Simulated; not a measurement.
# Cu2AlHf, r2SCAN with spin-orbit coupling: a self-consistent calculation at fixed positions

Program: an electronic-structure code (development build), plane waves with its own PAW datasets. The cell is a known structure type with other elements put in, then strained and with its atoms displaced. It was generated, and needn't be a real material.

## Input

Lengths are in Å, energies in eV and positions fractional. Keys for the starting density, mixing and convergence are left out.

```yaml
crystal:
  lattice:
    - [0.027305, 3.120975, 3.100792]
    - [3.200073, 0.009442, 3.118655]
    - [3.193496, 3.132261, 0.016019]
  atoms:
    - { symbol: Cu, position: [0.283573, 0.242782, 0.249655] }
    - { symbol: Cu, position: [0.757463, 0.749457, 0.731962] }
    - { symbol: Al, position: [0.980787, 0.000198, 0.002876] }
    - { symbol: Hf, position: [0.52726, 0.505872, 0.471424] }
kpoints:
  mp_grid: { grid: [5, 5, 5], shift: [0.0, 0.5, 0.0] }
magnetization:
  noncollinear: true
  spin_orbit: true
scf:
  occupations: { method: cold, width: 0.0602 }
hamiltonian:
  pseudopotentials: { kind: paw_fr }
  xc: r2scan
basis:
  ecutwfc: 500
```

## Result

- Free energy: -29508.1327 eV per cell, -7377.0332 eV per atom (its zero depends on the PAW datasets)
- Energy extrapolated to zero smearing: -29508.1330 eV per cell
- Valence electrons: 67
- k-points at the start of the run: 63
- Spin: spinor wavefunctions, with every site's spin moment under 0.01 μB

Electrons near each atom are the smooth valence density's integral over a sphere (radii in Å: Cu 1.40, Al 1.40, Hf 1.40). The spheres may overlap, only waves up to 11 Å⁻¹ are summed, and the values aren't ionic charges.

| Atom | Electrons |
|---|---|
| Cu 1 | 18.81 |
| Cu 2 | 18.80 |
| Al 3 | 2.12 |
| Hf 4 | 23.93 |

Long-wave Fourier components of the smooth valence density, as the integral over the cell of the density times exp(-iG·r), in electrons:

| h k l | d, Å | Re | Im |
|---|---|---|---|
| 1 1 1 | 3.640 | -14.8 | 0.49 |
| 0 1 0 | 3.626 | -17.7 | 0.74 |
| 0 0 1 | 3.616 | -19.8 | -3.60 |
| 1 0 0 | 3.598 | -20.6 | 3.76 |
| 0 1 1 | 3.183 | -11.4 | 0.09 |
| 1 0 1 | 3.122 | -11.0 | 2.32 |
| 1 1 0 | 3.102 | -11.5 | -0.51 |
| 1 1 2 | 2.236 | 37.7 | 2.31 |
| 1 2 1 | 2.233 | 38.0 | -1.44 |
| 1 -1 0 | 2.221 | 37.5 | -5.55 |
| 1 0 -1 | 2.209 | 36.6 | -9.16 |
| 0 1 -1 | 2.201 | 37.3 | -3.68 |
| 2 1 1 | 2.200 | 36.6 | -6.84 |
| 1 2 2 | 1.921 | -15.0 | -1.45 |

This state isn't known to be the ground state.
